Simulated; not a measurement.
# Ba3In2Br2O5, PBE: a self-consistent calculation at fixed positions

Program: an electronic-structure code (development build), plane waves with its own PAW datasets. The cell is a known structure type with other elements put in, at an estimated volume. It was generated, and needn't be a real material.

## Input

Lengths are in Å, energies in eV and positions fractional. Keys for the starting density, mixing and convergence are left out.

```yaml
crystal:
  lattice:
    - [0.0, 4.357453, 0.0]
    - [4.357453, 0.0, 0.0]
    - [2.178726, 2.178726, -12.82218]
  atoms:
    - { symbol: Ba, position: [0.5, 0.5, 0.0] }
    - { symbol: Ba, position: [0.3386, 0.3386, 0.3228] }
    - { symbol: Ba, position: [0.6614, 0.6614, 0.6772] }
    - { symbol: In, position: [0.0822, 0.0822, 0.8356] }
    - { symbol: In, position: [0.9178, 0.9178, 0.1644] }
    - { symbol: Br, position: [0.2053, 0.2053, 0.5894] }
    - { symbol: Br, position: [0.7947, 0.7947, 0.4106] }
    - { symbol: O, position: [0.594, 0.094, 0.812] }
    - { symbol: O, position: [0.094, 0.594, 0.812] }
    - { symbol: O, position: [0.406, 0.906, 0.188] }
    - { symbol: O, position: [0.906, 0.406, 0.188] }
    - { symbol: O, position: [0.0, 0.0, 0.0] }
kpoints:
  mp_grid: { grid: [4, 4, 2], shift: [0.5, 0.5, 0.5] }
magnetization:
  spin_polarized: false
scf:
  occupations: { method: fermi_dirac, width: 0.0394 }
  lower_state_search: "off"
hamiltonian:
  pseudopotentials: { kind: paw }
  xc: pbe
basis:
  ecutwfc: 420
```

## Result

- Free energy: -37460.6848 eV per cell, -3121.7237 eV per atom (its zero depends on the PAW datasets)
- Energy extrapolated to zero smearing: -37460.6848 eV per cell
- Valence electrons: 100
- k-points at the start of the run: 10
- Spin: not polarised

Electrons near each atom are the smooth valence density's integral over a sphere (radii in Å: Ba 1.40, In 1.40, Br 1.40, O 0.95). The spheres may overlap, only waves up to 11 Å⁻¹ are summed, and the values aren't ionic charges.

| Atom | Electrons |
|---|---|
| Ba 1 | 7.29 |
| Ba 2 | 7.39 |
| Ba 3 | 7.39 |
| In 4 | 11.53 |
| In 5 | 11.53 |
| Br 6 | 6.15 |
| Br 7 | 6.15 |
| O 8 | 5.60 |
| O 9 | 5.60 |
| O 10 | 5.60 |
| O 11 | 5.60 |
| O 12 | 5.63 |

Long-wave Fourier components of the smooth valence density, as its integral over the cell times exp(-iG·r), in electrons:

| h k l | d, Å | Re | Im |
|---|---|---|---|
| 0 0 1 | 12.822 | 17.6 | 0.00 |
| 0 0 2 | 6.411 | -18.0 | 0.00 |
| 0 1 0 | 4.296 | 12.9 | 0.00 |
| 0 1 1 | 4.296 | 12.9 | 0.00 |
| 1 0 0 | 4.296 | 12.9 | 0.00 |
| 1 0 1 | 4.296 | 12.9 | 0.00 |
| 0 0 3 | 4.274 | -15.8 | 0.00 |
| 0 1 2 | 3.882 | 4.42 | 0.00 |
| 0 1 -1 | 3.882 | 4.42 | 0.00 |
| 1 0 2 | 3.882 | 4.42 | 0.00 |
| 1 0 -1 | 3.882 | 4.42 | 0.00 |
| 0 1 3 | 3.321 | -9.00 | 0.00 |
| 0 1 -2 | 3.321 | -9.00 | 0.00 |
| 1 0 3 | 3.321 | -9.00 | 0.00 |

This state isn't known to be the ground state.
